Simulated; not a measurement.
# I8Sn2, PBE: a self-consistent calculation at fixed positions

Program: an electronic-structure code (development build), plane waves with its own PAW datasets. The cell is a crystal's, with a point defect. It was generated, and needn't be a real material.

## Input

Lengths are in Å, energies in eV and positions fractional. Keys for the starting density, mixing and convergence are left out.

```yaml
crystal:
  lattice:
    - [11.460068, 0.248706, -0.046916]
    - [0.124353, 6.078329, -0.113172]
    - [-0.023458, -0.113172, 5.909177]
  atoms:
    - { symbol: I, position: [0.000994, 0.011849, 0.962897] }
    - { symbol: Sn, position: [0.497251, 0.979098, 0.00626] }
    - { symbol: Sn, position: [0.128673, 0.240079, 0.244389] }
    - { symbol: I, position: [0.622864, 0.239686, 0.238901] }
    - { symbol: I, position: [0.379641, 0.749592, 0.272585] }
    - { symbol: I, position: [0.877298, 0.753171, 0.236417] }
    - { symbol: I, position: [0.116852, 0.751209, 0.724573] }
    - { symbol: I, position: [0.619838, 0.74834, 0.748709] }
    - { symbol: I, position: [0.368317, 0.25455, 0.72269] }
    - { symbol: I, position: [0.878332, 0.239973, 0.785795] }
kpoints:
  mp_grid: { grid: [2, 3, 3], shift: [0.0, 0.0, 0.0] }
magnetization:
  spin_polarized: false
scf:
  occupations: { method: fermi_dirac }
  lower_state_search: "off"
hamiltonian:
  pseudopotentials: { kind: paw }
  xc: pbe
basis:
  ecutwfc: 420
```

## Result

- Free energy: -72143.8293 eV per cell, -7214.3829 eV per atom (its zero depends on the PAW datasets)
- Energy extrapolated to zero smearing: -72143.7414 eV per cell
- Valence electrons: 164
- k-points at the start of the run: 10
- Spin: not polarised

Electrons near each atom are the smooth valence density's integral over a sphere (radii in Å: I 1.40, Sn 1.40). The spheres may overlap, only waves up to 11 Å⁻¹ are summed, and the values aren't ionic charges.

| Atom | Electrons |
|---|---|
| I 1 | 15.71 |
| Sn 2 | 12.50 |
| Sn 3 | 12.09 |
| I 4 | 15.15 |
| I 5 | 15.13 |
| I 6 | 15.15 |
| I 7 | 15.24 |
| I 8 | 15.20 |
| I 9 | 15.07 |
| I 10 | 15.43 |

Long-wave Fourier components of the smooth valence density, as its integral over the cell times exp(-iG·r), in electrons:

| h k l | d, Å | Re | Im |
|---|---|---|---|
| 1 0 0 | 11.452 | 1.19 | 1.10 |
| 0 1 0 | 6.071 | 28.6 | 3.52 |
| 0 0 1 | 5.906 | 24.7 | 5.02 |
| 2 0 0 | 5.726 | 28.8 | 3.13 |
| 1 1 0 | 5.459 | 4.35 | 0.15 |
| 1 -1 0 | 5.273 | 3.29 | 1.50 |
| 1 0 -1 | 5.264 | 3.94 | 1.29 |
| 1 0 1 | 5.234 | 8.84 | 14.0 |
| 0 1 -1 | 4.315 | 20.2 | -5.64 |
| 2 1 0 | 4.256 | 24.8 | 3.66 |
| 0 1 1 | 4.156 | 24.5 | -3.12 |
| 2 0 -1 | 4.125 | 19.0 | -2.09 |
| 2 0 1 | 4.097 | 24.7 | 4.04 |
| 1 1 -1 | 4.085 | 0.68 | -6.66 |

This state isn't known to be the ground state.
